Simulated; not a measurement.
# Fe2O4, r2SCANh: a self-consistent calculation at fixed positions

Program: an electronic-structure code (development build), plane waves with its own PAW datasets. The cell is a known structure type with other elements put in, at an estimated volume. It was generated, and needn't be a real material.

## Input

Lengths are in Å, energies in eV and positions fractional. Keys for the starting density, mixing and convergence are left out.

```yaml
crystal:
  lattice:
    - [4.286938, 0.0, 0.0]
    - [0.0, 4.286938, 0.0]
    - [0.0, 0.0, 2.78968]
  atoms:
    - { symbol: Fe, position: [0.0, 0.0, 0.0] }
    - { symbol: Fe, position: [0.5, 0.5, 0.5] }
    - { symbol: O, position: [0.303, 0.303, 0.0] }
    - { symbol: O, position: [0.197, 0.803, 0.5] }
    - { symbol: O, position: [0.697, 0.697, 0.0] }
    - { symbol: O, position: [0.803, 0.197, 0.5] }
kpoints:
  mp_grid: { grid: [3, 3, 5], shift: [0, 0, 0] }
magnetization:
  spin_polarized: false
scf:
  occupations: { method: fermi_dirac }
hamiltonian:
  pseudopotentials: { kind: paw }
  xc: r2scanh
basis:
  ecutwfc: 500
```

## Result

The hybrid ran on the mesh above. Its free energy and density were then corrected to a 4×4×6 mesh, by adding the change that an r2SCAN run showed between the two meshes.

- Free energy: -11239.0856 eV per cell, -1873.1809 eV per atom (its zero depends on the PAW datasets)
- Valence electrons: 56
- k-points at the start of the run: 9
- Spin: not polarised

Electrons near each atom are the smooth valence density's integral over a sphere (radii in Å: Fe 1.40, O 0.95). The spheres may overlap, only waves up to 11 Å⁻¹ are summed, and the values aren't ionic charges.

| Atom | Electrons |
|---|---|
| Fe 1 | 17.74 |
| Fe 2 | 17.74 |
| O 3 | 5.78 |
| O 4 | 5.78 |
| O 5 | 5.78 |
| O 6 | 5.78 |

Long-wave Fourier components of the smooth valence density, as its integral over the cell times exp(-iG·r), in electrons:

| h k l | d, Å | Re | Im |
|---|---|---|---|
| 1 1 0 | 3.031 | 24.5 | 0.00 |
| 1 -1 0 | 3.031 | 24.5 | 0.00 |
| 0 1 1 | 2.338 | 14.3 | 0.00 |
| 0 1 -1 | 2.338 | 14.3 | 0.00 |
| 1 0 1 | 2.338 | 14.3 | 0.00 |
| 1 0 -1 | 2.338 | 14.3 | 0.00 |
| 0 2 0 | 2.143 | 7.51 | 0.00 |
| 2 0 0 | 2.143 | 7.51 | 0.00 |
| 1 1 1 | 2.053 | -11.1 | 0.00 |
| 1 1 -1 | 2.053 | -11.1 | 0.00 |
| 1 -1 1 | 2.053 | 11.1 | 0.00 |
| 1 -1 -1 | 2.053 | 11.1 | 0.00 |
| 1 2 0 | 1.917 | 6.71 | 0.00 |
| 1 -2 0 | 1.917 | -6.71 | 0.00 |

This state isn't known to be the ground state.
